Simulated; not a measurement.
# Cs2Ni2Br6, r2SCAN: a self-consistent calculation at fixed positions

Program: an electronic-structure code (development build), plane waves with its own PAW datasets. The cell is strained, with displaced atoms. It was generated, and needn't be a real material.

## Input

Lengths are in Å, energies in eV and positions fractional. Keys for the starting density, mixing and convergence are left out.

```yaml
crystal:
  lattice:
    - [7.813721, -0.074246, -0.028834]
    - [-3.97116, 6.462685, 0.025645]
    - [-0.024066, 0.010821, 6.339317]
  atoms:
    - { symbol: Cs, position: [0.332993, 0.657532, 0.752547] }
    - { symbol: Cs, position: [0.668576, 0.327389, 0.245558] }
    - { symbol: Ni, position: [0.00664, 0.002423, 0.990446] }
    - { symbol: Ni, position: [0.998232, 0.994146, 0.496259] }
    - { symbol: Br, position: [0.170963, 0.322884, 0.25771] }
    - { symbol: Br, position: [0.848427, 0.163017, 0.741123] }
    - { symbol: Br, position: [0.686198, 0.852224, 0.251888] }
    - { symbol: Br, position: [0.839803, 0.683056, 0.754887] }
    - { symbol: Br, position: [0.144586, 0.835599, 0.236886] }
    - { symbol: Br, position: [0.316656, 0.166, 0.753501] }
kpoints:
  mp_grid: { grid: [3, 3, 3], shift: [0.0, 0.5, 0.0] }
magnetization:
  spin_polarized: false
scf:
  occupations: { method: fermi_dirac }
  lower_state_search: "off"
hamiltonian:
  pseudopotentials: { kind: paw }
  xc: r2scan
basis:
  ecutwfc: 500
```

## Result

- Free energy: -39829.8407 eV per cell, -3982.9841 eV per atom (its zero depends on the PAW datasets)
- Energy extrapolated to zero smearing: -39829.6348 eV per cell
- Valence electrons: 96
- k-points at the start of the run: 14
- Spin: not polarised

Electrons near each atom are the smooth valence density's integral over a sphere (radii in Å: Cs 1.40, Ni 1.38, Br 1.40). The spheres may overlap, only waves up to 11 Å⁻¹ are summed, and the values aren't ionic charges.

| Atom | Electrons |
|---|---|
| Cs 1 | 6.67 |
| Cs 2 | 6.67 |
| Ni 3 | 17.16 |
| Ni 4 | 17.14 |
| Br 5 | 6.09 |
| Br 6 | 6.08 |
| Br 7 | 6.09 |
| Br 8 | 6.10 |
| Br 9 | 6.10 |
| Br 10 | 6.09 |

Long-wave Fourier components of the smooth valence density, as the integral over the cell of the density times exp(-iG·r), in electrons:

| h k l | d, Å | Re | Im |
|---|---|---|---|
| 1 -1 0 | 6.734 | 35.3 | -0.35 |
| 1 0 0 | 6.618 | 35.0 | -0.48 |
| 0 1 0 | 6.425 | 33.9 | -0.23 |
| 0 0 1 | 6.339 | 0.38 | 0.61 |
| 1 -1 -1 | 4.635 | 1.96 | -2.31 |
| 1 -1 1 | 4.597 | -2.36 | 0.01 |
| 1 0 -1 | 4.588 | -2.30 | -1.69 |
| 1 0 1 | 4.568 | 2.05 | -0.55 |
| 0 1 1 | 4.520 | -1.58 | -0.21 |
| 0 1 -1 | 4.505 | 1.56 | 0.01 |
| 2 -1 0 | 3.906 | 30.7 | -2.82 |
| 1 -2 0 | 3.787 | 30.1 | -1.27 |
| 1 1 0 | 3.725 | 29.9 | 1.37 |
| 2 -2 0 | 3.367 | 14.4 | -1.47 |

This state isn't known to be the ground state. Spin polarisation was switched off, and a magnetic state may lie much lower.
